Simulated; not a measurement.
# Ce2GaLi, PBE: a self-consistent calculation at fixed positions

Program: an electronic-structure code (development build), plane waves with its own PAW datasets. The cell is a known structure type with other elements put in, then strained and with its atoms displaced. It was generated, and needn't be a real material.

## Input

Lengths are in Å, energies in eV and positions fractional. Keys for the starting density, mixing and convergence are left out.

```yaml
crystal:
  lattice:
    - [2.8e-05, 3.68353, 3.683769]
    - [3.683571, 2.7e-05, 3.68377]
    - [3.683247, 3.683208, 0.000351]
  atoms:
    - { symbol: Ce, position: [0.253456, 0.257687, 0.225232], spin: 1.0 }
    - { symbol: Ce, position: [0.74246, 0.749191, 0.745622], spin: -1.0 }
    - { symbol: Ga, position: [0.008501, 0.00297, 0.992467] }
    - { symbol: Li, position: [0.494039, 0.503014, 0.493111] }
kpoints:
  mp_grid: { grid: [4, 4, 4], shift: [0.0, 0.0, 0.0] }
magnetization:
  spin_polarized: true
scf:
  occupations: { method: fermi_dirac, width: 0.0123 }
  lower_state_search: "off"
hamiltonian:
  pseudopotentials: { kind: paw }
  xc: pbe
basis:
  ecutwfc: 420
```

## Result

- Free energy: -17139.3912 eV per cell, -4284.8478 eV per atom (its zero depends on the PAW datasets)
- Energy extrapolated to zero smearing: -17139.3904 eV per cell
- Valence electrons: 40
- k-points at the start of the run: 36
- Spin: collinear
- Total spin moment of the cell: about 0.0 μB

Electrons near each atom are the smooth valence density's integral over a sphere (radii in Å: Ce 1.40, Ga 1.40, Li 1.40). The spheres may overlap, only waves up to 11 Å⁻¹ are summed, and the values aren't ionic charges. The spin moments are the program's own, from other spheres that don't overlap.

| Atom | Electrons | Spin moment, μB |
|---|---|---|
| Ce 1 | 9.33 | 0.66 |
| Ce 2 | 9.33 | -0.66 |
| Ga 3 | 12.00 | 0.00 |
| Li 4 | 2.79 | 0.00 |

Long-wave Fourier components of the smooth valence density, as its integral over the cell times exp(-iG·r), in electrons:

| h k l | d, Å | Re | Im |
|---|---|---|---|
| 1 1 1 | 4.253 | 8.40 | -0.40 |
| 0 1 0 | 4.253 | 8.06 | -0.15 |
| 1 0 0 | 4.253 | 7.93 | -0.66 |
| 0 0 1 | 4.253 | 9.35 | 0.49 |
| 1 1 0 | 3.684 | 0.00 | -0.59 |
| 0 1 1 | 3.683 | 0.04 | -0.52 |
| 1 0 1 | 3.683 | 0.07 | -1.18 |
| 1 2 1 | 2.605 | 16.9 | 0.13 |
| 2 1 1 | 2.605 | 16.8 | 0.17 |
| 1 -1 0 | 2.605 | 16.9 | 0.04 |
| 1 0 -1 | 2.604 | 16.8 | -1.39 |
| 0 1 -1 | 2.604 | 16.8 | -1.43 |
| 1 1 2 | 2.604 | 16.8 | 1.55 |
| 2 2 1 | 2.221 | 5.56 | -0.87 |

This state isn't known to be the ground state. An open f shell has many self-consistent states, and a run often ends in a higher one.
